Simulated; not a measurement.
# GaTiCo2, PBE: a self-consistent calculation at fixed positions

Program: an electronic-structure code (development build), plane waves with its own PAW datasets. The cell is strained, with displaced atoms. It was generated, and needn't be a real material.

## Input

Lengths are in Å, energies in eV and positions fractional. Keys for the starting density, mixing and convergence are left out.

```yaml
crystal:
  lattice:
    - [0.000369, 2.947461, 2.948423]
    - [2.950228, -0.00294, 2.951732]
    - [2.94945, 2.949992, -0.002162]
  atoms:
    - { symbol: Ga, position: [0.978831, 0.928362, 0.109889] }
    - { symbol: Ti, position: [0.399677, 0.625446, 0.528167] }
    - { symbol: Co, position: [0.283355, 0.293016, 0.211158] }
    - { symbol: Co, position: [0.752214, 0.775265, 0.75558] }
kpoints:
  mp_grid: { grid: [5, 5, 5], shift: [0.0, 0.5, 0.5] }
magnetization:
  spin_polarized: false
scf:
  occupations: { method: fermi_dirac }
  lower_state_search: "off"
hamiltonian:
  pseudopotentials: { kind: paw }
  xc: pbe
basis:
  ecutwfc: 420
```

## Result

- Free energy: -16535.1742 eV per cell, -4133.7936 eV per atom (its zero depends on the PAW datasets)
- Energy extrapolated to zero smearing: -16535.1093 eV per cell
- Valence electrons: 59
- k-points at the start of the run: 63
- Spin: not polarised

Electrons near each atom are the smooth valence density's integral over a sphere (radii in Å: Ga 1.40, Ti 1.40, Co 1.39). The spheres may overlap, only waves up to 11 Å⁻¹ are summed, and the values aren't ionic charges.

| Atom | Electrons |
|---|---|
| Ga 1 | 12.69 |
| Ti 2 | 11.45 |
| Co 3 | 17.05 |
| Co 4 | 17.02 |

Long-wave Fourier components of the smooth valence density, as the integral over the cell of the density times exp(-iG·r), in electrons:

| h k l | d, Å | Re | Im |
|---|---|---|---|
| 0 1 0 | 3.409 | 1.63 | 10.3 |
| 0 0 1 | 3.408 | 3.28 | -4.38 |
| 1 1 1 | 3.405 | 2.45 | 1.52 |
| 1 0 0 | 3.404 | 0.55 | -3.18 |
| 1 1 0 | 2.951 | -8.80 | 11.8 |
| 1 0 1 | 2.950 | -10.9 | -1.43 |
| 0 1 1 | 2.950 | -12.0 | -5.40 |
| 0 1 -1 | 2.088 | 25.5 | -2.53 |
| 1 2 1 | 2.087 | 26.8 | -10.5 |
| 1 -1 0 | 2.086 | 27.2 | 4.80 |
| 1 0 -1 | 2.086 | 27.1 | 4.71 |
| 1 1 2 | 2.086 | 28.8 | -9.86 |
| 2 1 1 | 2.084 | 30.5 | -4.80 |
| 1 2 0 | 1.781 | 3.79 | 6.83 |

This state isn't known to be the ground state. Spin polarisation was switched off, and a magnetic state may lie much lower.
